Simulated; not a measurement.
# Li2Nb2O6, PBE: a self-consistent calculation at fixed positions

Program: an electronic-structure code (development build), plane waves with its own PAW datasets. The cell matches entry 2101182 of the Crystallography Open Database, at 1.012 times its volume per atom.

## Input

Lengths are in Å, energies in eV and positions fractional. Keys for the starting density, mixing and convergence are left out.

```yaml
crystal:
  lattice:
    - [2.64597389, 1.52765731, 4.63759887]
    - [-2.64597389, 1.52765731, 4.63759887]
    - [0.0, -3.05530458, 4.63759887]
  atoms:
    - { symbol: Li, position: [0.2762, 0.2762, 0.2762] }
    - { symbol: Li, position: [0.7762, 0.7762, 0.7762] }
    - { symbol: Nb, position: [0.0093, 0.0093, 0.0093] }
    - { symbol: Nb, position: [0.5093, 0.5093, 0.5093] }
    - { symbol: O, position: [0.1402, 0.3561, 0.7536] }
    - { symbol: O, position: [0.7536, 0.1402, 0.3561] }
    - { symbol: O, position: [0.3561, 0.7536, 0.1402] }
    - { symbol: O, position: [0.2536, 0.8561, 0.6402] }
    - { symbol: O, position: [0.8561, 0.6402, 0.2536] }
    - { symbol: O, position: [0.6402, 0.2536, 0.8561] }
kpoints:
  mp_grid: { grid: [4, 4, 4], shift: [0.5, 0.5, 0.5] }
magnetization:
  spin_polarized: false
scf:
  occupations: { method: fermi_dirac }
hamiltonian:
  pseudopotentials: { kind: paw }
  xc: pbe
basis:
  ecutwfc: 420
```

## Result

- Free energy: -12929.2087 eV per cell, -1292.9209 eV per atom (its zero depends on the PAW datasets)
- Energy extrapolated to zero smearing: -12929.2087 eV per cell
- Valence electrons: 68
- k-points at the start of the run: 10
- Spin: not polarised

Electrons near each atom are the smooth valence density's integral over a sphere (radii in Å: Li 1.40, Nb 1.40, O 0.95). The spheres may overlap, only waves up to 11 Å⁻¹ are summed, and the values aren't ionic charges.

| Atom | Electrons |
|---|---|
| Li 1 | 2.86 |
| Li 2 | 2.86 |
| Nb 3 | 12.01 |
| Nb 4 | 12.01 |
| O 5 | 5.76 |
| O 6 | 5.76 |
| O 7 | 5.76 |
| O 8 | 5.76 |
| O 9 | 5.76 |
| O 10 | 5.76 |

Long-wave Fourier components of the smooth valence density, as its integral over the cell times exp(-iG·r), in electrons:

| h k l | d, Å | Re | Im |
|---|---|---|---|
| 1 0 1 | 3.827 | 18.0 | -1.02 |
| 1 1 0 | 3.827 | 18.0 | -1.02 |
| 0 1 1 | 3.827 | 18.0 | -1.02 |
| 2 1 1 | 2.771 | 9.74 | -5.40 |
| 1 1 2 | 2.771 | 9.74 | -5.40 |
| 1 2 1 | 2.771 | 9.74 | -5.40 |
| 1 0 -1 | 2.646 | 3.78 | 0.00 |
| 0 1 -1 | 2.646 | 3.78 | 0.00 |
| 1 -1 0 | 2.646 | 3.78 | 0.00 |
| 2 2 2 | 2.319 | -14.6 | -0.67 |
| 1 0 2 | 2.298 | -16.1 | -0.04 |
| 2 0 1 | 2.298 | 16.1 | 0.04 |
| 2 1 0 | 2.298 | -16.1 | -0.04 |
| 0 1 2 | 2.298 | 16.1 | 0.04 |

This state isn't known to be the ground state.
